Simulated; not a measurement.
# NdRh3B, a composed functional: a self-consistent calculation at fixed positions

Program: an electronic-structure code (development build), plane waves with its own PAW datasets. The cell is a known structure type with other elements put in, at an estimated volume. It was generated, and needn't be a real material.

## Input

Lengths are in Å, energies in eV and positions fractional. Keys for the starting density, mixing and convergence are left out.

```yaml
crystal:
  lattice:
    - [4.223438, 0.0, 0.0]
    - [0.0, 4.223438, 0.0]
    - [0.0, 0.0, 4.223438]
  atoms:
    - { symbol: Nd, position: [0.0, 0.0, 0.0] }
    - { symbol: Rh, position: [0.0, 0.5, 0.5] }
    - { symbol: Rh, position: [0.5, 0.0, 0.5] }
    - { symbol: Rh, position: [0.5, 0.5, 0.0] }
    - { symbol: B, position: [0.5, 0.5, 0.5] }
kpoints:
  mp_grid: { grid: [4, 4, 4], shift: [0.5, 0.5, 0.5] }
magnetization:
  spin_polarized: false
scf:
  occupations: { method: fermi_dirac, width: 0.1232 }
  lower_state_search: "off"
hamiltonian:
  pseudopotentials: { kind: paw }
  xc:
    exchange: { pbe: { weight: 1.0, kappa: 0.464, mu: 0.1293 } }
    correlation: lda
basis:
  ecutwfc: 420
```

## Result

- Free energy: -26595.7642 eV per cell, -5319.1528 eV per atom (its zero depends on the PAW datasets)
- Energy extrapolated to zero smearing: -26595.3387 eV per cell
- Valence electrons: 68
- k-points at the start of the run: 4
- Spin: not polarised

Electrons near each atom are the smooth valence density's integral over a sphere (radii in Å: Nd 1.40, Rh 1.40, B 1.15). The spheres may overlap, only waves up to 11 Å⁻¹ are summed, and the values aren't ionic charges.

| Atom | Electrons |
|---|---|
| Nd 1 | 11.66 |
| Rh 2 | 16.47 |
| Rh 3 | 16.47 |
| Rh 4 | 16.47 |
| B 5 | 3.34 |

Long-wave Fourier components of the smooth valence density, as its integral over the cell times exp(-iG·r), in electrons:

| h k l | d, Å | Re | Im |
|---|---|---|---|
| 0 0 1 | 4.223 | -6.12 | 0.00 |
| 0 1 0 | 4.223 | -6.12 | 0.00 |
| 1 0 0 | 4.223 | -6.12 | 0.00 |
| 0 1 1 | 2.986 | -2.87 | 0.00 |
| 0 1 -1 | 2.986 | -2.87 | 0.00 |
| 1 0 1 | 2.986 | -2.87 | 0.00 |
| 1 0 -1 | 2.986 | -2.87 | 0.00 |
| 1 1 0 | 2.986 | -2.87 | 0.00 |
| 1 -1 0 | 2.986 | -2.87 | 0.00 |
| 1 1 1 | 2.438 | 30.0 | 0.00 |
| 1 1 -1 | 2.438 | 30.0 | 0.00 |
| 1 -1 1 | 2.438 | 30.0 | 0.00 |
| 1 -1 -1 | 2.438 | 30.0 | 0.00 |
| 0 0 2 | 2.112 | 25.9 | 0.00 |

This state isn't known to be the ground state.
